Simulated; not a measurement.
# Zr4Te8, PBE: a self-consistent calculation at fixed positions

Program: an electronic-structure code (development build), plane waves with its own PAW datasets. The cell is a known structure type with other elements put in, then strained and with its atoms displaced. It was generated, and needn't be a real material.

## Input

Lengths are in Å, energies in eV and positions fractional. Keys for the starting density, mixing and convergence are left out.

```yaml
crystal:
  lattice:
    - [7.045213, -0.006981, -0.00446]
    - [-0.007028, 7.076548, -0.005432]
    - [-1.141152, -0.004402, 7.275919]
  atoms:
    - { symbol: Zr, position: [0.275234, 0.044163, 0.215814] }
    - { symbol: Zr, position: [0.722502, 0.541259, 0.266118] }
    - { symbol: Zr, position: [0.704644, 0.961133, 0.768485] }
    - { symbol: Zr, position: [0.27407, 0.454932, 0.728105] }
    - { symbol: Te, position: [0.107204, 0.312469, 0.313655] }
    - { symbol: Te, position: [0.932953, 0.835553, 0.144768] }
    - { symbol: Te, position: [0.934846, 0.66734, 0.668579] }
    - { symbol: Te, position: [0.087593, 0.16891, 0.846603] }
    - { symbol: Te, position: [0.466342, 0.755913, 0.486818] }
    - { symbol: Te, position: [0.543415, 0.281199, 0.022484] }
    - { symbol: Te, position: [0.528513, 0.244902, 0.512567] }
    - { symbol: Te, position: [0.468927, 0.741725, 0.007201] }
kpoints:
  mp_grid: { grid: [3, 3, 3], shift: [0.0, 0.5, 0.5] }
magnetization:
  spin_polarized: false
scf:
  occupations: { method: fermi_dirac, width: 0.0553 }
  lower_state_search: "off"
hamiltonian:
  pseudopotentials: { kind: paw }
  xc: pbe
basis:
  ecutwfc: 420
```

## Result

- Free energy: -72581.5589 eV per cell, -6048.4632 eV per atom (its zero depends on the PAW datasets)
- Energy extrapolated to zero smearing: -72581.5560 eV per cell
- Valence electrons: 176
- k-points at the start of the run: 14
- Spin: not polarised

Electrons near each atom are the smooth valence density's integral over a sphere (radii in Å: Zr 1.40, Te 1.40). The spheres may overlap, only waves up to 11 Å⁻¹ are summed, and the values aren't ionic charges.

| Atom | Electrons |
|---|---|
| Zr 1 | 10.22 |
| Zr 2 | 9.98 |
| Zr 3 | 9.91 |
| Zr 4 | 10.00 |
| Te 5 | 14.33 |
| Te 6 | 14.22 |
| Te 7 | 14.19 |
| Te 8 | 14.24 |
| Te 9 | 14.21 |
| Te 10 | 14.26 |
| Te 11 | 14.23 |
| Te 12 | 14.23 |

Long-wave Fourier components of the smooth valence density, as the integral over the cell of the density times exp(-iG·r), in electrons:

| h k l | d, Å | Re | Im |
|---|---|---|---|
| 0 0 1 | 7.275 | 5.27 | -2.87 |
| 0 1 0 | 7.077 | -0.73 | -1.29 |
| 1 0 0 | 6.959 | -13.9 | -4.58 |
| 1 0 -1 | 5.472 | 5.87 | -1.49 |
| 0 1 -1 | 5.077 | 15.2 | 0.20 |
| 0 1 1 | 5.069 | 11.9 | -0.77 |
| 1 -1 0 | 4.967 | 23.4 | -1.75 |
| 1 1 0 | 4.957 | -17.7 | 0.00 |
| 1 0 1 | 4.678 | 1.90 | 2.94 |
| 1 -1 -1 | 4.330 | 32.7 | 4.03 |
| 1 1 -1 | 4.328 | 36.4 | -0.70 |
| 1 -1 1 | 3.907 | -4.59 | -4.64 |
| 1 1 1 | 3.898 | -9.41 | -4.84 |
| 0 0 2 | 3.638 | -4.18 | -7.69 |

This state isn't known to be the ground state.
